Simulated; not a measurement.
# Si18C17B, LDA: a self-consistent calculation at fixed positions

Program: an electronic-structure code (development build), plane waves with its own PAW datasets. The cell is a crystal's, with a point defect. It was generated, and needn't be a real material.

## Input

Lengths are in Å, energies in eV and positions fractional. Keys for the starting density, mixing and convergence are left out.

```yaml
crystal:
  lattice:
    - [9.18871093, 0.0, 0.0]
    - [-4.59435547, 7.9576571, 0.0]
    - [0.0, 0.0, 4.94658939]
  atoms:
    - { symbol: Si, position: [0.111111111, 0.888888889, 0.0] }
    - { symbol: Si, position: [0.111111111, 0.222222222, 0.0] }
    - { symbol: Si, position: [0.110778483, 0.555389242, 0.999818884] }
    - { symbol: Si, position: [0.444444444, 0.888888889, 0.0] }
    - { symbol: Si, position: [0.444444444, 0.222222222, 0.0] }
    - { symbol: Si, position: [0.444444444, 0.555555556, 0.0] }
    - { symbol: Si, position: [0.777777778, 0.888888889, 0.0] }
    - { symbol: Si, position: [0.777944092, 0.22255485, 0.999818884] }
    - { symbol: Si, position: [0.777944092, 0.555389242, 0.999818884] }
    - { symbol: Si, position: [0.222222222, 0.777777778, 0.5] }
    - { symbol: Si, position: [0.222222222, 0.111111111, 0.5] }
    - { symbol: Si, position: [0.222222222, 0.444444444, 0.5] }
    - { symbol: Si, position: [0.555555556, 0.777777778, 0.5] }
    - { symbol: Si, position: [0.555555556, 0.111111111, 0.5] }
    - { symbol: Si, position: [0.555555556, 0.444444444, 0.5] }
    - { symbol: Si, position: [0.888888889, 0.777777778, 0.5] }
    - { symbol: Si, position: [0.888888889, 0.111111111, 0.5] }
    - { symbol: Si, position: [0.888888889, 0.444444444, 0.500564924] }
    - { symbol: C, position: [0.111111111, 0.888888889, 0.379] }
    - { symbol: C, position: [0.111111111, 0.222222222, 0.379] }
    - { symbol: C, position: [0.111111111, 0.555555556, 0.379] }
    - { symbol: C, position: [0.444444444, 0.888888889, 0.379] }
    - { symbol: C, position: [0.444444444, 0.222222222, 0.379] }
    - { symbol: C, position: [0.444444444, 0.555555556, 0.379] }
    - { symbol: C, position: [0.777777778, 0.888888889, 0.379] }
    - { symbol: C, position: [0.777777778, 0.222222222, 0.379] }
    - { symbol: C, position: [0.777777778, 0.555555556, 0.379] }
    - { symbol: C, position: [0.222222222, 0.777777778, 0.879] }
    - { symbol: C, position: [0.222222222, 0.111111111, 0.879] }
    - { symbol: C, position: [0.222222222, 0.444444444, 0.879] }
    - { symbol: C, position: [0.555555556, 0.777777778, 0.879] }
    - { symbol: C, position: [0.555555556, 0.111111111, 0.879] }
    - { symbol: C, position: [0.555555556, 0.444444444, 0.879] }
    - { symbol: C, position: [0.888888889, 0.777777778, 0.879] }
    - { symbol: C, position: [0.888888889, 0.111111111, 0.879] }
    - { symbol: B, position: [0.888888889, 0.444444444, 0.879], spin: 1.0 }
kpoints:
  mp_grid: { grid: [3, 3, 4], shift: [0.0, 0.0, 0.5] }
magnetization:
  spin_polarized: true
scf:
  occupations: { method: fermi_dirac, width: 0.0987 }
hamiltonian:
  pseudopotentials: { kind: paw }
  xc: lda
basis:
  ecutwfc: 420
```

## Result

- Free energy: -15243.7010 eV per cell, -423.4361 eV per atom (its zero depends on the PAW datasets)
- Energy extrapolated to zero smearing: -15243.6322 eV per cell
- Valence electrons: 143
- k-points at the start of the run: 8
- Spin: collinear, with every site's spin moment under 0.01 μB

Electrons near each atom are the smooth valence density's integral over a sphere (radii in Å: Si 1.40, C 1.06, B 1.15). The spheres may overlap, only waves up to 11 Å⁻¹ are summed, and the values aren't ionic charges.

| Atom | Electrons |
|---|---|
| Si 1 | 4.65 |
| Si 2 | 4.65 |
| Si 3 | 4.63 |
| Si 4 | 4.65 |
| Si 5 | 4.65 |
| Si 6 | 4.65 |
| Si 7 | 4.65 |
| Si 8 | 4.63 |
| Si 9 | 4.63 |
| Si 10 | 4.64 |
| Si 11 | 4.65 |
| Si 12 | 4.64 |
| Si 13 | 4.65 |
| Si 14 | 4.64 |
| Si 15 | 4.64 |
| Si 16 | 4.64 |
| Si 17 | 4.64 |
| Si 18 | 4.63 |
| C 19 | 4.29 |
| C 20 | 4.29 |
| C 21 | 4.28 |
| C 22 | 4.29 |
| C 23 | 4.29 |
| C 24 | 4.29 |
| C 25 | 4.29 |
| C 26 | 4.28 |
| C 27 | 4.28 |
| C 28 | 4.29 |
| C 29 | 4.29 |
| C 30 | 4.29 |
| C 31 | 4.29 |
| C 32 | 4.29 |
| C 33 | 4.29 |
| C 34 | 4.29 |
| C 35 | 4.29 |
| B 36 | 3.74 |

Long-wave Fourier components of the smooth valence density, as its integral over the cell times exp(-iG·r), in electrons:

| h k l | d, Å | Re | Im |
|---|---|---|---|
| 0 1 0 | 7.958 | 0.85 | 0.31 |
| 1 -1 0 | 7.958 | 0.85 | 0.31 |
| 1 0 0 | 7.958 | -0.69 | -0.58 |
| 0 0 1 | 4.947 | -0.61 | -0.59 |
| 1 -2 0 | 4.594 | -0.87 | 0.00 |
| 1 1 0 | 4.594 | 0.43 | 0.75 |
| 2 -1 0 | 4.594 | 0.43 | 0.75 |
| 0 1 1 | 4.201 | 0.38 | 0.78 |
| 0 1 -1 | 4.201 | 0.79 | -0.34 |
| 1 -1 1 | 4.201 | 0.38 | 0.78 |
| 1 -1 -1 | 4.201 | 0.79 | -0.34 |
| 1 0 1 | 4.201 | -0.10 | -0.86 |
| 1 0 -1 | 4.201 | -0.86 | 0.06 |
| 0 2 0 | 3.979 | -0.65 | -0.57 |

This state isn't known to be the ground state.
